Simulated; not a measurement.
# Ir4S8, a composed functional: a self-consistent calculation at fixed positions

Program: an electronic-structure code (development build), plane waves with its own PAW datasets. The cell is a known structure type with other elements put in, then strained and with its atoms displaced. It was generated, and needn't be a real material.

## Input

Lengths are in Å, energies in eV and positions fractional. Keys for the starting density, mixing and convergence are left out.

```yaml
crystal:
  lattice:
    - [5.485053, 0.01422, -0.011663]
    - [0.01422, 5.510506, 0.005691]
    - [-0.011663, 0.005691, 5.495931]
  atoms:
    - { symbol: Ir, position: [0.991547, 0.069611, 0.990734] }
    - { symbol: Ir, position: [0.505199, 0.978674, 0.489946] }
    - { symbol: Ir, position: [0.440067, 0.512185, 0.006427] }
    - { symbol: Ir, position: [0.006551, 0.501018, 0.50372] }
    - { symbol: S, position: [0.620524, 0.594368, 0.637026] }
    - { symbol: S, position: [0.863149, 0.398143, 0.150091] }
    - { symbol: S, position: [0.122684, 0.832185, 0.363312] }
    - { symbol: S, position: [0.375736, 0.147942, 0.889656] }
    - { symbol: S, position: [0.393963, 0.355765, 0.370877] }
    - { symbol: S, position: [0.117875, 0.631434, 0.851597] }
    - { symbol: S, position: [0.843416, 0.117905, 0.648731] }
    - { symbol: S, position: [0.584245, 0.89876, 0.151604] }
kpoints:
  mp_grid: { grid: [4, 3, 4], shift: [0.0, 0.5, 0.5] }
magnetization:
  spin_polarized: false
scf:
  occupations: { method: gaussian, width: 0.0818 }
  lower_state_search: "off"
hamiltonian:
  pseudopotentials: { kind: paw }
  xc:
    exchange: { pbe: { weight: 1.0, kappa: 0.647, mu: 0.2075 } }
    correlation: lda
basis:
  ecutwfc: 420
```

## Result

- Free energy: -55316.9162 eV per cell, -4609.7430 eV per atom (its zero depends on the PAW datasets)
- Energy extrapolated to zero smearing: -55316.9058 eV per cell
- Valence electrons: 116
- k-points at the start of the run: 24
- Spin: not polarised

Electrons near each atom are the smooth valence density's integral over a sphere (radii in Å: Ir 1.40, S 1.32). The spheres may overlap, only waves up to 11 Å⁻¹ are summed, and the values aren't ionic charges.

| Atom | Electrons |
|---|---|
| Ir 1 | 16.69 |
| Ir 2 | 16.95 |
| Ir 3 | 16.91 |
| Ir 4 | 16.96 |
| S 5 | 5.80 |
| S 6 | 6.02 |
| S 7 | 5.92 |
| S 8 | 6.00 |
| S 9 | 5.93 |
| S 10 | 6.16 |
| S 11 | 6.13 |
| S 12 | 6.20 |

Long-wave Fourier components of the smooth valence density, as its integral over the cell times exp(-iG·r), in electrons:

| h k l | d, Å | Re | Im |
|---|---|---|---|
| 0 1 0 | 5.510 | -2.77 | -3.41 |
| 0 0 1 | 5.496 | -0.26 | -0.80 |
| 1 0 0 | 5.485 | -0.79 | -4.22 |
| 1 1 0 | 3.897 | -0.90 | 0.53 |
| 0 1 1 | 3.895 | 0.75 | -6.98 |
| 1 0 -1 | 3.891 | 1.52 | -7.79 |
| 0 1 -1 | 3.887 | -1.13 | -6.17 |
| 1 -1 0 | 3.877 | -4.96 | 10.8 |
| 1 0 1 | 3.874 | 0.04 | -1.60 |
| 1 1 -1 | 3.182 | 33.5 | -3.08 |
| 1 1 1 | 3.177 | 32.2 | 0.73 |
| 1 -1 -1 | 3.175 | 33.6 | 5.07 |
| 1 -1 1 | 3.162 | 31.8 | 9.25 |
| 0 2 0 | 2.755 | 32.5 | -6.42 |

This state isn't known to be the ground state.
